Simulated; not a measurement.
# S2Si2Tb2, PBE: a self-consistent calculation at fixed positions

Program: an electronic-structure code (development build), plane waves with its own PAW datasets. The cell is a known structure type with other elements put in, then strained and with its atoms displaced. It was generated, and needn't be a real material.

## Input

Lengths are in Å, energies in eV and positions fractional. Keys for the starting density, mixing and convergence are left out.

```yaml
crystal:
  lattice:
    - [3.832618, -0.061814, -0.01901]
    - [-0.061814, 3.785516, -0.065673]
    - [-0.04181, -0.14444, 8.611779]
  atoms:
    - { symbol: S, position: [0.994803, 0.008355, 0.9993] }
    - { symbol: S, position: [0.482104, 0.510786, 0.994844] }
    - { symbol: Si, position: [0.99958, 0.487403, 0.637147] }
    - { symbol: Si, position: [0.533675, 0.020552, 0.367193] }
    - { symbol: Tb, position: [0.000965, 0.497206, 0.278768] }
    - { symbol: Tb, position: [0.498345, 0.0014, 0.717036] }
kpoints:
  mp_grid: { grid: [5, 5, 2], shift: [0.5, 0.0, 0.5] }
magnetization:
  spin_polarized: false
scf:
  occupations: { method: fermi_dirac }
  lower_state_search: "off"
hamiltonian:
  pseudopotentials: { kind: paw }
  xc: pbe
basis:
  ecutwfc: 420
```

## Result

- Free energy: -22954.9209 eV per cell, -3825.8202 eV per atom (its zero depends on the PAW datasets)
- Energy extrapolated to zero smearing: -22954.2073 eV per cell
- Valence electrons: 58
- k-points at the start of the run: 25
- Spin: not polarised

Electrons near each atom are the smooth valence density's integral over a sphere (radii in Å: S 1.32, Si 1.40, Tb 1.40). The spheres may overlap, only waves up to 11 Å⁻¹ are summed, and the values aren't ionic charges.

| Atom | Electrons |
|---|---|
| S 1 | 5.12 |
| S 2 | 5.12 |
| Si 3 | 3.20 |
| Si 4 | 3.20 |
| Tb 5 | 16.98 |
| Tb 6 | 16.99 |

Long-wave Fourier components of the smooth valence density, as its integral over the cell times exp(-iG·r), in electrons:

| h k l | d, Å | Re | Im |
|---|---|---|---|
| 0 0 1 | 8.608 | -0.55 | 0.18 |
| 0 0 2 | 4.304 | -19.5 | -0.41 |
| 1 0 0 | 3.831 | 0.05 | -0.09 |
| 0 1 0 | 3.782 | 0.01 | -0.71 |
| 1 0 -1 | 3.514 | 0.04 | 22.7 |
| 0 1 -1 | 3.507 | -0.17 | -22.6 |
| 1 0 1 | 3.486 | 0.69 | -23.5 |
| 0 1 1 | 3.420 | -0.53 | 23.0 |
| 0 1 -2 | 2.891 | 0.21 | 7.22 |
| 1 0 -2 | 2.877 | -0.04 | -6.66 |
| 0 0 3 | 2.869 | 18.7 | 0.68 |
| 1 0 2 | 2.846 | -0.48 | 6.53 |
| 0 1 2 | 2.794 | 0.34 | -6.44 |
| 1 -1 0 | 2.737 | -18.7 | 0.75 |

This state isn't known to be the ground state.
